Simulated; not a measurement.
# CuN2, B3LYP: a self-consistent calculation at fixed positions

Program: an electronic-structure code (development build), plane waves with its own PAW datasets. The cell is a known structure type with other elements put in, at an estimated volume. It was generated, and needn't be a real material.

## Input

Lengths are in Å, energies in eV and positions fractional. Keys for the starting density, mixing and convergence are left out.

```yaml
crystal:
  lattice:
    - [1.358039, 2.352191, 0.0]
    - [-1.358039, 2.352191, 0.0]
    - [0.0, 0.0, 4.538001]
  atoms:
    - { symbol: Cu, position: [0.0, 0.0, 0.0], spin: 1.0 }
    - { symbol: "N", position: [0.33333, 0.33334, 0.25] }
    - { symbol: "N", position: [0.66667, 0.66666, 0.75] }
kpoints:
  mp_grid: { grid: [8, 8, 4], shift: [0, 0, 0] }
magnetization:
  spin_polarized: true
scf:
  occupations: { method: gaussian, width: 0.0402 }
hamiltonian:
  pseudopotentials: { kind: paw }
  xc: b3lyp
basis:
  ecutwfc: 420
```

## Result

- Free energy: -7395.3296 eV per cell, -2465.1099 eV per atom (its zero depends on the PAW datasets)
- Energy extrapolated to zero smearing: -7395.3296 eV per cell
- Valence electrons: 29
- k-points at the start of the run: 35
- Spin: collinear
- Total spin moment of the cell: about 0.2 μB

Electrons near each atom are the smooth valence density's integral over a sphere (radii in Å: Cu 1.40, N 1.02). The spheres may overlap, only waves up to 11 Å⁻¹ are summed, and the values aren't ionic charges. The spin moments are the program's own, from other spheres that don't overlap.

| Atom | Electrons | Spin moment, μB |
|---|---|---|
| Cu 1 | 20.06 | -0.02 |
| N 2 | 4.55 | 0.08 |
| N 3 | 4.55 | 0.08 |

Long-wave Fourier components of the smooth valence density, as its integral over the cell times exp(-iG·r), in electrons:

| h k l | d, Å | Re | Im |
|---|---|---|---|
| 0 0 1 | 4.538 | 16.5 | 0.00 |
| 0 1 0 | 2.352 | 10.1 | 0.00 |
| 1 0 0 | 2.352 | 10.1 | 0.00 |
| 1 1 0 | 2.352 | 10.1 | 0.00 |
| 0 0 2 | 2.269 | 7.59 | 0.00 |
| 0 1 1 | 2.088 | 7.99 | 0.00 |
| 0 1 -1 | 2.088 | 15.4 | 0.00 |
| 1 0 1 | 2.088 | 7.99 | 0.00 |
| 1 0 -1 | 2.088 | 15.4 | 0.00 |
| 1 1 1 | 2.088 | 15.4 | 0.00 |
| 1 1 -1 | 2.088 | 7.99 | 0.00 |
| 0 1 2 | 1.633 | 10.7 | 0.00 |
| 0 1 -2 | 1.633 | 10.7 | 0.00 |
| 1 0 2 | 1.633 | 10.7 | 0.00 |

This state isn't known to be the ground state.
